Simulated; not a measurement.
# CsTeAg5Se2, PBEsol: a self-consistent calculation at fixed positions

Program: an electronic-structure code (development build), plane waves with its own PAW datasets. The cell is a known structure type with other elements put in, at an estimated volume. It was generated, and needn't be a real material.

## Input

Lengths are in Å, energies in eV and positions fractional. Keys for the starting density, mixing and convergence are left out.

```yaml
crystal:
  lattice:
    - [4.446737, 0.0, 0.0]
    - [0.0, 4.446737, 0.0]
    - [0.0, 0.0, 11.589333]
  atoms:
    - { symbol: Cs, position: [0.5, 0.5, 0.5] }
    - { symbol: Te, position: [0.5, 0.5, 0.0] }
    - { symbol: Ag, position: [0.0, 0.0, 0.0] }
    - { symbol: Ag, position: [0.0, 0.5, 0.19644] }
    - { symbol: Ag, position: [0.5, 0.0, 0.19644] }
    - { symbol: Ag, position: [0.0, 0.5, 0.80356] }
    - { symbol: Ag, position: [0.5, 0.0, 0.80356] }
    - { symbol: Se, position: [0.0, 0.0, 0.31865] }
    - { symbol: Se, position: [0.0, 0.0, 0.68135] }
kpoints:
  mp_grid: { grid: [4, 4, 2], shift: [0.0, 0.0, 0.5] }
magnetization:
  spin_polarized: false
scf:
  occupations: { method: fermi_dirac }
  lower_state_search: "off"
hamiltonian:
  pseudopotentials: { kind: paw }
  xc: pbesol
basis:
  ecutwfc: 420
```

## Result

- Free energy: -60949.2940 eV per cell, -6772.1438 eV per atom (its zero depends on the PAW datasets)
- Energy extrapolated to zero smearing: -60949.2771 eV per cell
- Valence electrons: 152
- k-points at the start of the run: 6
- Spin: not polarised

Electrons near each atom are the smooth valence density's integral over a sphere (radii in Å: Cs 1.40, Te 1.40, Ag 1.40, Se 1.40). The spheres may overlap, only waves up to 11 Å⁻¹ are summed, and the values aren't ionic charges.

| Atom | Electrons |
|---|---|
| Cs 1 | 6.69 |
| Te 2 | 14.01 |
| Ag 3 | 17.87 |
| Ag 4 | 17.99 |
| Ag 5 | 17.99 |
| Ag 6 | 17.99 |
| Ag 7 | 17.99 |
| Se 8 | 15.02 |
| Se 9 | 15.02 |

Long-wave Fourier components of the smooth valence density, as its integral over the cell times exp(-iG·r), in electrons:

| h k l | d, Å | Re | Im |
|---|---|---|---|
| 0 0 1 | 11.589 | 36.8 | 0.00 |
| 0 0 2 | 5.795 | -34.4 | 0.00 |
| 0 1 0 | 4.447 | 24.6 | 0.00 |
| 1 0 0 | 4.447 | 24.6 | 0.00 |
| 0 1 1 | 4.152 | -2.61 | 0.00 |
| 0 1 -1 | 4.152 | -2.61 | 0.00 |
| 1 0 1 | 4.152 | -2.61 | 0.00 |
| 1 0 -1 | 4.152 | -2.61 | 0.00 |
| 0 0 3 | 3.863 | -4.01 | 0.00 |
| 0 1 2 | 3.528 | -16.1 | 0.00 |
| 0 1 -2 | 3.528 | -16.1 | 0.00 |
| 1 0 2 | 3.528 | -16.1 | 0.00 |
| 1 0 -2 | 3.528 | -16.1 | 0.00 |
| 1 1 0 | 3.144 | -3.69 | 0.00 |

This state isn't known to be the ground state.
